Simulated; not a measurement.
# CuO2CaBr2, PBE +U: a self-consistent calculation at fixed positions

Program: an electronic-structure code (development build), plane waves with its own PAW datasets. The cell is a crystal's, with a point defect. It was generated, and needn't be a real material.

## Input

Lengths are in Å, energies in eV and positions fractional. Keys for the starting density, mixing and convergence are left out.

```yaml
crystal:
  lattice:
    - [-0.001647, 3.895258, 0.001515]
    - [3.89232, -0.001647, 0.00203]
    - [1.940815, 1.943431, -8.669976]
  atoms:
    - { symbol: Cu, position: [0.97879, 0.006837, 0.016232] }
    - { symbol: O, position: [0.441439, 0.007742, 0.997998] }
    - { symbol: O, position: [0.968619, 0.505238, 0.014605] }
    - { symbol: Ca, position: [0.386435, 0.414603, 0.203568] }
    - { symbol: Br, position: [0.213999, 0.145549, 0.670235] }
    - { symbol: Br, position: [0.78777, 0.790076, 0.355326] }
kpoints:
  mp_grid: { grid: [5, 5, 2], shift: [0.0, 0.5, 0.5] }
magnetization:
  spin_polarized: true
scf:
  occupations: { method: fermi_dirac, width: 0.0337 }
hamiltonian:
  pseudopotentials: { kind: paw }
  xc: pbe
  hubbard:
    projectors: all-electron-ortho-atomic
    sites: [{ species: Cu, l: d, u_eff: 4.93 }]
total_charge: 1
basis:
  ecutwfc: 420
```

## Result

- Free energy: -15144.9893 eV per cell, -2524.1649 eV per atom (its zero depends on the PAW datasets)
- Energy extrapolated to zero smearing: -15144.9756 eV per cell
- Valence electrons: 54
- k-points at the start of the run: 25
- Spin: collinear
- Total spin moment of the cell: about 3.0 μB

Electrons near each atom are the smooth valence density's integral over a sphere (radii in Å: Cu 1.40, O 0.95, Ca 1.40, Br 1.40). The spheres may overlap, only waves up to 11 Å⁻¹ are summed, and the values aren't ionic charges. The spin moments are the program's own, from other spheres that don't overlap.

| Atom | Electrons | Spin moment, μB |
|---|---|---|
| Cu 1 | 19.08 | 0.34 |
| O 2 | 5.44 | 0.57 |
| O 3 | 5.45 | 0.48 |
| Ca 4 | 8.37 | 0.00 |
| Br 5 | 5.52 | 1.06 |
| Br 6 | 5.97 | 0.18 |

Eigenvalues of the Hubbard occupation matrices (spin up; spin down):

- Cu 1 3d: 0.84 0.98 1.00 1.00 1.00; 0.65 0.95 0.97 0.97 0.97

Long-wave Fourier components of the smooth valence density, as its integral over the cell times exp(-iG·r), in electrons:

| h k l | d, Å | Re | Im |
|---|---|---|---|
| 0 0 1 | 8.672 | 25.4 | -10.4 |
| 0 0 2 | 4.336 | 16.8 | -7.36 |
| 1 0 0 | 3.801 | 12.6 | -2.81 |
| 1 0 1 | 3.800 | 15.8 | 2.07 |
| 0 1 0 | 3.799 | 13.3 | -3.21 |
| 0 1 1 | 3.797 | 14.6 | 2.94 |
| 1 0 -1 | 3.232 | 11.0 | -2.67 |
| 0 1 -1 | 3.230 | 10.2 | -7.13 |
| 1 0 2 | 3.229 | 10.6 | 3.82 |
| 0 1 2 | 3.227 | 10.7 | 2.23 |
| 0 0 3 | 2.891 | 22.5 | -2.98 |
| 1 -1 0 | 2.755 | 15.4 | -0.20 |
| 1 1 1 | 2.752 | 15.4 | -1.46 |
| 1 -1 1 | 2.625 | 6.84 | -5.29 |

This state isn't known to be the ground state.
